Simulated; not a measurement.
# In4Sr2Te7, r2SCAN: a self-consistent calculation at fixed positions

Program: an electronic-structure code (development build), plane waves with its own PAW datasets. The cell is a crystal's, with a point defect. It was generated, and needn't be a real material.

## Input

Lengths are in Å, energies in eV and positions fractional. Keys for the starting density, mixing and convergence are left out.

```yaml
crystal:
  lattice:
    - [3.273131, 5.661261, -0.012184]
    - [3.24592, -5.645479, 0.023681]
    - [-0.019845, 0.035905, -11.272934]
  atoms:
    - { symbol: In, position: [0.215727, 0.750129, 0.999253] }
    - { symbol: In, position: [0.78072, 0.228923, 0.001005] }
    - { symbol: In, position: [0.740562, 0.219506, 0.474267] }
    - { symbol: In, position: [0.211626, 0.76428, 0.501523] }
    - { symbol: Sr, position: [0.508421, 0.475504, 0.769639] }
    - { symbol: Sr, position: [0.484424, 0.47511, 0.242079] }
    - { symbol: Te, position: [0.65571, 0.774799, 0.996782] }
    - { symbol: Te, position: [0.354303, 0.239642, 0.008325] }
    - { symbol: Te, position: [0.817531, 0.645867, 0.528623] }
    - { symbol: Te, position: [0.202713, 0.323891, 0.50487] }
    - { symbol: Te, position: [0.52107, 0.014776, 0.684622] }
    - { symbol: Te, position: [0.465069, 0.974204, 0.330025] }
    - { symbol: Te, position: [2.8e-05, 0.476355, 0.168996] }
kpoints:
  mp_grid: { grid: [3, 3, 2], shift: [0.5, 0.0, 0.0] }
magnetization:
  spin_polarized: false
scf:
  occupations: { method: methfessel_paxton, width: 0.0385 }
  lower_state_search: "off"
hamiltonian:
  pseudopotentials: { kind: paw }
  xc: r2scan
basis:
  ecutwfc: 500
```

## Result

- Free energy: -78525.5187 eV per cell, -6040.4245 eV per atom (its zero depends on the PAW datasets)
- Energy extrapolated to zero smearing: -78525.5187 eV per cell
- Valence electrons: 184
- k-points at the start of the run: 10
- Spin: not polarised

Electrons near each atom are the smooth valence density's integral over a sphere (radii in Å: In 1.40, Sr 1.40, Te 1.40). The spheres may overlap, only waves up to 11 Å⁻¹ are summed, and the values aren't ionic charges.

| Atom | Electrons |
|---|---|
| In 1 | 11.56 |
| In 2 | 11.67 |
| In 3 | 11.82 |
| In 4 | 11.92 |
| Sr 5 | 8.05 |
| Sr 6 | 8.06 |
| Te 7 | 14.30 |
| Te 8 | 14.31 |
| Te 9 | 14.48 |
| Te 10 | 14.24 |
| Te 11 | 14.25 |
| Te 12 | 14.52 |
| Te 13 | 14.46 |

Long-wave Fourier components of the smooth valence density, as its integral over the cell times exp(-iG·r), in electrons:

| h k l | d, Å | Re | Im |
|---|---|---|---|
| 0 0 1 | 11.273 | -4.05 | -11.9 |
| 1 0 0 | 5.659 | -28.1 | -1.31 |
| 1 -1 0 | 5.653 | -30.9 | -3.45 |
| 0 0 2 | 5.636 | 57.3 | -12.1 |
| 0 1 0 | 5.636 | -8.35 | -4.70 |
| 1 -1 1 | 5.066 | 13.2 | 19.5 |
| 1 0 1 | 5.058 | -11.3 | -8.72 |
| 1 0 -1 | 5.058 | 0.27 | 12.4 |
| 0 1 -1 | 5.053 | -0.85 | -10.5 |
| 1 -1 -1 | 5.040 | 7.07 | -6.47 |
| 0 1 1 | 5.028 | -6.95 | 9.61 |
| 1 -1 2 | 4.004 | 1.87 | 2.10 |
| 0 1 -2 | 3.998 | -1.88 | -12.0 |
| 1 0 2 | 3.994 | 21.5 | -13.8 |

This state isn't known to be the ground state.
